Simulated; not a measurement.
# Ni2Cl4, PBE +U with spin-orbit coupling: a self-consistent calculation at fixed positions

Program: an electronic-structure code (development build), plane waves with its own PAW datasets. The cell is a known structure type with other elements put in, at an estimated volume. It was generated, and needn't be a real material.

## Input

Lengths are in Å, energies in eV and positions fractional. Keys for the starting density, mixing and convergence are left out.

```yaml
crystal:
  lattice:
    - [5.539363, 0.0, 0.0]
    - [0.0, 5.539363, 0.0]
    - [0.0, 0.0, 3.64130955]
  atoms:
    - { symbol: Ni, position: [0.0, 0.0, 0.0] }
    - { symbol: Ni, position: [0.5, 0.5, 0.5] }
    - { symbol: Cl, position: [0.304, 0.304, 0.0] }
    - { symbol: Cl, position: [0.696, 0.696, 0.0] }
    - { symbol: Cl, position: [0.804, 0.196, 0.5] }
    - { symbol: Cl, position: [0.196, 0.804, 0.5] }
kpoints:
  mp_grid: { grid: [3, 3, 5], shift: [0.5, 0.5, 0.5] }
magnetization:
  noncollinear: true
  spin_orbit: true
scf:
  occupations: { method: fermi_dirac }
hamiltonian:
  pseudopotentials: { kind: paw_fr }
  xc: pbe
  hubbard:
    projectors: all-electron-ortho-atomic
    sites: [{ species: Ni, l: d, u_eff: 5.77 }]
basis:
  ecutwfc: 420
```

## Result

- Free energy: -15996.5882 eV per cell, -2666.0980 eV per atom (its zero depends on the PAW datasets)
- Energy extrapolated to zero smearing: -15996.5866 eV per cell
- Valence electrons: 64
- k-points at the start of the run: 9
- Spin: spinor wavefunctions, with every site's spin moment under 0.01 μB

Electrons near each atom are the smooth valence density's integral over a sphere (radii in Å: Ni 1.38, Cl 1.28). The spheres may overlap, only waves up to 11 Å⁻¹ are summed, and the values aren't ionic charges.

| Atom | Electrons |
|---|---|
| Ni 1 | 17.42 |
| Ni 2 | 17.42 |
| Cl 3 | 6.27 |
| Cl 4 | 6.27 |
| Cl 5 | 6.27 |
| Cl 6 | 6.27 |

Eigenvalues of the Hubbard occupation matrices (spin and orbital together):

- Ni 1 3d: 0.28 0.28 0.99 0.99 0.99 0.99 0.99 0.99 1.00 1.00
- Ni 2 3d: 0.28 0.28 0.99 0.99 0.99 0.99 0.99 0.99 1.00 1.00

Long-wave Fourier components of the smooth valence density, as its integral over the cell times exp(-iG·r), in electrons:

| h k l | d, Å | Re | Im |
|---|---|---|---|
| 1 1 0 | 3.917 | 31.7 | 0.00 |
| 1 -1 0 | 3.917 | 31.7 | 0.00 |
| 0 1 1 | 3.043 | 22.4 | 0.00 |
| 0 1 -1 | 3.043 | 22.4 | 0.00 |
| 1 0 1 | 3.043 | 22.4 | 0.00 |
| 1 0 -1 | 3.043 | 22.4 | 0.00 |
| 0 2 0 | 2.770 | 16.4 | 0.00 |
| 2 0 0 | 2.770 | 16.4 | 0.00 |
| 1 1 1 | 2.667 | -10.3 | 0.00 |
| 1 1 -1 | 2.667 | -10.3 | 0.00 |
| 1 -1 1 | 2.667 | 10.3 | 0.00 |
| 1 -1 -1 | 2.667 | 10.3 | 0.00 |
| 1 2 0 | 2.477 | 5.98 | 0.00 |
| 1 -2 0 | 2.477 | -5.98 | 0.00 |

A later search on this cell and these settings reached a state 403 meV per atom lower, so the state above isn't the ground state.
